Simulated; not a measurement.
# CaMgC2F6, r2SCAN: a self-consistent calculation at fixed positions

Program: an electronic-structure code (development build), plane waves with its own PAW datasets. The cell is a known structure type with other elements put in, then strained and with its atoms displaced. It was generated, and needn't be a real material.

## Input

Lengths are in Å, energies in eV and positions fractional. Keys for the starting density, mixing and convergence are left out.

```yaml
crystal:
  lattice:
    - [5.102358, -0.044045, 0.006716]
    - [-2.589323, 4.477795, -0.020163]
    - [-2.556444, 1.485752, 5.615806]
  atoms:
    - { symbol: Ca, position: [0.010215, 0.992169, 0.036274] }
    - { symbol: Mg, position: [0.506196, 0.501311, 0.497927] }
    - { symbol: C, position: [0.753704, 0.236874, 0.279497] }
    - { symbol: C, position: [0.26903, 0.768782, 0.749077] }
    - { symbol: F, position: [0.025669, 0.28909, 0.250062] }
    - { symbol: F, position: [0.724724, 0.472901, 0.2784] }
    - { symbol: F, position: [0.51964, 0.961952, 0.270929] }
    - { symbol: F, position: [0.974575, 0.713261, 0.741479] }
    - { symbol: F, position: [0.262696, 0.49559, 0.726578] }
    - { symbol: F, position: [0.491787, 0.056526, 0.734523] }
kpoints:
  mp_grid: { grid: [4, 4, 3], shift: [0.5, 0.0, 0.5] }
magnetization:
  spin_polarized: false
scf:
  occupations: { method: gaussian, width: 0.0495 }
  lower_state_search: "off"
hamiltonian:
  pseudopotentials: { kind: paw }
  xc: r2scan
basis:
  ecutwfc: 500
```

## Result

- Free energy: -9095.5256 eV per cell, -909.5526 eV per atom (its zero depends on the PAW datasets)
- Energy extrapolated to zero smearing: -9095.5239 eV per cell
- Valence electrons: 70
- k-points at the start of the run: 24
- Spin: not polarised

Electrons near each atom are the smooth valence density's integral over a sphere (radii in Å: Ca 1.40, Mg 1.40, C 1.06, F 0.96). The spheres may overlap, only waves up to 11 Å⁻¹ are summed, and the values aren't ionic charges.

| Atom | Electrons |
|---|---|
| Ca 1 | 8.34 |
| Mg 2 | 8.88 |
| C 3 | 5.83 |
| C 4 | 5.14 |
| F 5 | 6.92 |
| F 6 | 6.97 |
| F 7 | 6.95 |
| F 8 | 6.89 |
| F 9 | 6.81 |
| F 10 | 6.93 |

Long-wave Fourier components of the smooth valence density, as its integral over the cell times exp(-iG·r), in electrons:

| h k l | d, Å | Re | Im |
|---|---|---|---|
| 0 0 1 | 5.625 | -5.44 | -1.70 |
| 0 1 0 | 4.316 | -3.75 | -1.40 |
| 1 -1 -1 | 4.306 | -4.14 | 0.81 |
| 1 0 0 | 4.252 | -2.83 | 0.14 |
| 1 -1 0 | 3.953 | -2.59 | -0.78 |
| 0 1 1 | 3.927 | 0.45 | -0.78 |
| 1 0 -1 | 3.900 | -0.87 | -0.16 |
| 0 1 -1 | 3.075 | 25.3 | 2.12 |
| 1 -1 -2 | 3.056 | 24.5 | 2.88 |
| 1 0 1 | 3.041 | 27.3 | -2.59 |
| 0 0 2 | 2.812 | -21.8 | -1.27 |
| 1 -1 1 | 2.699 | 3.46 | -0.47 |
| 0 1 2 | 2.680 | 0.85 | -0.38 |
| 1 0 -2 | 2.679 | 3.03 | 3.28 |

This state isn't known to be the ground state.
